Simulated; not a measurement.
# Cu2Ga2Se4, r2SCAN +U: a self-consistent calculation at fixed positions

Program: an electronic-structure code (development build), plane waves with its own PAW datasets. The cell is strained, with displaced atoms. It was generated, and needn't be a real material.

## Input

Lengths are in Å, energies in eV and positions fractional. Keys for the starting density, mixing and convergence are left out.

```yaml
crystal:
  lattice:
    - [-0.035378, 5.675515, 0.036829]
    - [5.728489, -0.035378, 0.061]
    - [2.786707, 2.783935, -5.549986]
  atoms:
    - { symbol: Cu, position: [0.98715, 0.958534, 0.063835] }
    - { symbol: Cu, position: [0.688896, 0.292766, 0.491589] }
    - { symbol: Ga, position: [0.455637, 0.522598, 0.978551] }
    - { symbol: Ga, position: [0.280611, 0.7366, 0.524036] }
    - { symbol: Se, position: [0.445267, 0.379195, 0.74596] }
    - { symbol: Se, position: [0.596958, 0.008768, 0.319556] }
    - { symbol: Se, position: [0.890739, 0.856249, 0.681982] }
    - { symbol: Se, position: [0.119019, 0.611599, 0.251219] }
kpoints:
  mp_grid: { grid: [4, 4, 3], shift: [0.0, 0.0, 0.5] }
magnetization:
  spin_polarized: true
scf:
  occupations: { method: fermi_dirac }
hamiltonian:
  pseudopotentials: { kind: paw }
  xc: r2scan
  hubbard:
    projectors: all-electron-ortho-atomic
    sites:
      - { species: Cu, l: d, u_eff: 6.4 }
      - { species: Se, l: p, u_eff: 0.0 }
    v: [{ species: [Cu, Se], l: [d, p], v: 0.52, r_cut: 2.38 }]
basis:
  ecutwfc: 500
```

## Result

- Free energy: -42753.7901 eV per cell, -5344.2238 eV per atom (its zero depends on the PAW datasets)
- Energy extrapolated to zero smearing: -42753.7900 eV per cell
- Valence electrons: 128
- k-points at the start of the run: 26
- Spin: collinear, with every site's spin moment under 0.01 μB

Electrons near each atom are the smooth valence density's integral over a sphere (radii in Å: Cu 1.40, Ga 1.40, Se 1.40). The spheres may overlap, only waves up to 11 Å⁻¹ are summed, and the values aren't ionic charges.

| Atom | Electrons |
|---|---|
| Cu 1 | 18.53 |
| Cu 2 | 18.92 |
| Ga 3 | 12.32 |
| Ga 4 | 12.74 |
| Se 5 | 15.78 |
| Se 6 | 15.56 |
| Se 7 | 15.09 |
| Se 8 | 15.26 |

Long-wave Fourier components of the smooth valence density, as its integral over the cell times exp(-iG·r), in electrons:

| h k l | d, Å | Re | Im |
|---|---|---|---|
| 0 0 1 | 5.598 | -13.7 | -4.43 |
| 0 1 0 | 5.144 | 2.01 | 10.1 |
| 1 0 0 | 5.089 | -5.56 | 5.99 |
| 0 1 1 | 5.055 | 7.61 | -4.83 |
| 1 0 1 | 5.035 | 12.2 | -24.7 |
| 1 -1 0 | 4.057 | 3.15 | -6.39 |
| 1 1 1 | 4.006 | 1.16 | 8.94 |
| 1 1 0 | 3.296 | 42.5 | 47.5 |
| 1 -1 1 | 3.294 | 53.2 | 42.5 |
| 1 -1 -1 | 3.276 | 32.0 | -29.3 |
| 1 1 2 | 3.221 | 50.9 | -44.0 |
| 0 1 -1 | 3.158 | -4.07 | 17.2 |
| 1 0 -1 | 3.137 | 14.4 | -2.37 |
| 1 0 2 | 3.099 | -5.13 | -19.8 |

This state isn't known to be the ground state.
